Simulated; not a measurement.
# NdPd3, a composed functional: a self-consistent calculation at fixed positions

Program: an electronic-structure code (development build), plane waves with its own PAW datasets. The cell matches entry 1539751 of the Crystallography Open Database, at 1.023 times its volume per atom.

## Input

Lengths are in Å, energies in eV and positions fractional. Keys for the starting density, mixing and convergence are left out.

```yaml
crystal:
  lattice:
    - [4.15602853, 0.0, 0.0]
    - [0.0, 4.15602853, 0.0]
    - [0.0, 0.0, 4.15602853]
  atoms:
    - { symbol: Nd, position: [0.0, 0.0, 0.0] }
    - { symbol: Pd, position: [0.0, 0.5, 0.5] }
    - { symbol: Pd, position: [0.5, 0.0, 0.5] }
    - { symbol: Pd, position: [0.5, 0.5, 0.0] }
kpoints:
  mp_grid: { grid: [4, 4, 4], shift: [0.0, 0.0, 0.0] }
magnetization:
  spin_polarized: false
scf:
  occupations: { method: fermi_dirac }
  lower_state_search: "off"
hamiltonian:
  pseudopotentials: { kind: paw }
  xc: { exchange: { rpbe: 0.14, rpw86: 0.86 }, correlation: pbe }
basis:
  ecutwfc: 420
```

## Result

- Free energy: -28422.9943 eV per cell, -7105.7486 eV per atom (its zero depends on the PAW datasets)
- Energy extrapolated to zero smearing: -28422.6940 eV per cell
- Valence electrons: 68
- k-points at the start of the run: 10
- Spin: not polarised

Electrons near each atom are the smooth valence density's integral over a sphere (radii in Å: Nd 1.40, Pd 1.40). The spheres may overlap, only waves up to 11 Å⁻¹ are summed, and the values aren't ionic charges.

| Atom | Electrons |
|---|---|
| Nd 1 | 11.67 |
| Pd 2 | 17.31 |
| Pd 3 | 17.31 |
| Pd 4 | 17.31 |

Long-wave Fourier components of the smooth valence density, as its integral over the cell times exp(-iG·r), in electrons:

| h k l | d, Å | Re | Im |
|---|---|---|---|
| 0 0 1 | 4.156 | -5.18 | 0.00 |
| 0 1 0 | 4.156 | -5.18 | 0.00 |
| 1 0 0 | 4.156 | -5.18 | 0.00 |
| 0 1 1 | 2.939 | -5.11 | 0.00 |
| 0 1 -1 | 2.939 | -5.11 | 0.00 |
| 1 0 1 | 2.939 | -5.11 | 0.00 |
| 1 0 -1 | 2.939 | -5.11 | 0.00 |
| 1 1 0 | 2.939 | -5.11 | 0.00 |
| 1 -1 0 | 2.939 | -5.11 | 0.00 |
| 1 1 1 | 2.400 | 32.8 | 0.00 |
| 1 1 -1 | 2.400 | 32.8 | 0.00 |
| 1 -1 1 | 2.400 | 32.8 | 0.00 |
| 1 -1 -1 | 2.400 | 32.8 | 0.00 |
| 0 0 2 | 2.078 | 26.9 | 0.00 |

This state isn't known to be the ground state.
